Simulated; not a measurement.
# Ge2BaAl2, a composed functional: a self-consistent calculation at fixed positions

Program: an electronic-structure code (development build), plane waves with its own PAW datasets. The cell is a known structure type with other elements put in, at an estimated volume, with no exact symmetry. It was generated, and needn't be a real material.

## Input

Lengths are in Å, energies in eV and positions fractional. Keys for the starting density, mixing and convergence are left out.

```yaml
crystal:
  lattice:
    - [-0.05475269, 4.07776396, -0.01607003]
    - [4.09795459, -0.05475269, 0.02708237]
    - [1.9780718, 2.03733538, -6.51396964]
  atoms:
    - { symbol: Ge, position: [0.435459, 0.344196, 0.275492] }
    - { symbol: Ge, position: [0.644571, 0.671521, 0.634706] }
    - { symbol: Ba, position: [0.009741, 0.970009, 0.997462] }
    - { symbol: Al, position: [0.765506, 0.219286, 0.51118] }
    - { symbol: Al, position: [0.195612, 0.684023, 0.471642] }
kpoints:
  mp_grid: { grid: [5, 5, 3], shift: [0.5, 0.5, 0.5] }
magnetization:
  spin_polarized: false
scf:
  occupations: { method: fermi_dirac }
  lower_state_search: "off"
hamiltonian:
  pseudopotentials: { kind: paw }
  xc: { exchange: { rpbe: 0.81, pbe: 0.19 }, correlation: lyp }
basis:
  ecutwfc: 420
```

## Result

- Free energy: -15631.5788 eV per cell, -3126.3158 eV per atom (its zero depends on the PAW datasets)
- Energy extrapolated to zero smearing: -15631.5652 eV per cell
- Valence electrons: 44
- k-points at the start of the run: 38
- Spin: not polarised

Electrons near each atom are the smooth valence density's integral over a sphere (radii in Å: Ge 1.40, Ba 1.40, Al 1.40). The spheres may overlap, only waves up to 11 Å⁻¹ are summed, and the values aren't ionic charges.

| Atom | Electrons |
|---|---|
| Ge 1 | 13.31 |
| Ge 2 | 13.65 |
| Ba 3 | 7.40 |
| Al 4 | 2.73 |
| Al 5 | 2.67 |

Long-wave Fourier components of the smooth valence density, as its integral over the cell times exp(-iG·r), in electrons:

| h k l | d, Å | Re | Im |
|---|---|---|---|
| 0 0 1 | 6.519 | -7.18 | -3.21 |
| 0 1 0 | 3.923 | -6.86 | 1.46 |
| 1 0 1 | 3.899 | -0.58 | -0.53 |
| 0 1 1 | 3.894 | -6.60 | -1.65 |
| 1 0 0 | 3.882 | -11.6 | 4.18 |
| 0 0 2 | 3.260 | -5.65 | -6.68 |
| 0 1 -1 | 3.001 | 21.7 | -5.76 |
| 1 0 2 | 2.985 | 21.9 | 5.88 |
| 1 0 -1 | 2.962 | 18.1 | -9.10 |
| 0 1 2 | 2.962 | 19.6 | 10.0 |
| 1 -1 0 | 2.929 | 19.9 | -4.24 |
| 1 1 1 | 2.852 | 20.4 | -0.29 |
| 1 -1 1 | 2.687 | -9.96 | -1.75 |
| 1 -1 -1 | 2.657 | 1.98 | -0.29 |

This state isn't known to be the ground state.
